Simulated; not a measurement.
# S4Ga2Ag2, a composed functional: a self-consistent calculation at fixed positions

Program: an electronic-structure code (development build), plane waves with its own PAW datasets. The cell matches entry 1509349 of the Crystallography Open Database, at 0.985 times its volume per atom.

## Input

Lengths are in Å, energies in eV and positions fractional. Keys for the starting density, mixing and convergence are left out.

```yaml
crystal:
  lattice:
    - [3.99537344, 3.98691605, 0.0]
    - [3.99537344, -3.98691605, 0.0]
    - [3.84648347, 0.0, -4.84958041]
  atoms:
    - { symbol: S, position: [0.998, 0.68, 0.773] }
    - { symbol: S, position: [0.68, 0.998, 0.273] }
    - { symbol: Ga, position: [0.6173, 0.3747, 0.989] }
    - { symbol: Ga, position: [0.3747, 0.6173, 0.489] }
    - { symbol: S, position: [0.511, 0.275, 0.713] }
    - { symbol: S, position: [0.275, 0.511, 0.213] }
    - { symbol: Ag, position: [0.0947, 0.9053, 0.0] }
    - { symbol: Ag, position: [0.9053, 0.0947, 0.5] }
kpoints:
  mp_grid: { grid: [4, 4, 4], shift: [0.5, 0.5, 0.0] }
magnetization:
  spin_polarized: false
scf:
  occupations: { method: fermi_dirac }
  lower_state_search: "off"
hamiltonian:
  pseudopotentials: { kind: paw }
  xc: { exchange: pbe, correlation: pbe }
basis:
  ecutwfc: 420
```

## Result

- Free energy: -26358.7658 eV per cell, -3294.8457 eV per atom (its zero depends on the PAW datasets)
- Energy extrapolated to zero smearing: -26358.7658 eV per cell
- Valence electrons: 88
- k-points at the start of the run: 22
- Spin: not polarised

Electrons near each atom are the smooth valence density's integral over a sphere (radii in Å: S 1.32, Ga 1.40, Ag 1.40). The spheres may overlap, only waves up to 11 Å⁻¹ are summed, and the values aren't ionic charges.

| Atom | Electrons |
|---|---|
| S 1 | 5.59 |
| S 2 | 5.59 |
| Ga 3 | 12.53 |
| Ga 4 | 12.53 |
| S 5 | 5.52 |
| S 6 | 5.52 |
| Ag 7 | 18.19 |
| Ag 8 | 18.19 |

Long-wave Fourier components of the smooth valence density, as the integral over the cell of the density times exp(-iG·r), in electrons:

| h k l | d, Å | Re | Im |
|---|---|---|---|
| 0 1 0 | 4.924 | 8.19 | -0.42 |
| 1 0 0 | 4.924 | 8.19 | -0.42 |
| 0 1 1 | 4.832 | 0.31 | 1.95 |
| 1 0 1 | 4.832 | -0.31 | -1.95 |
| 1 -1 0 | 3.987 | 9.55 | 0.00 |
| 1 1 0 | 3.130 | 43.2 | 11.5 |
| 1 -1 1 | 3.080 | 11.6 | -41.6 |
| 1 -1 -1 | 3.080 | -11.6 | -41.6 |
| 1 1 2 | 3.037 | 45.6 | -7.18 |
| 0 1 -1 | 2.832 | -1.81 | 3.86 |
| 1 0 -1 | 2.832 | 1.81 | -3.86 |
| 0 2 1 | 2.821 | -0.75 | 30.9 |
| 2 0 1 | 2.821 | 0.75 | -30.9 |
| 1 0 2 | 2.779 | 7.04 | -0.62 |

This state isn't known to be the ground state.
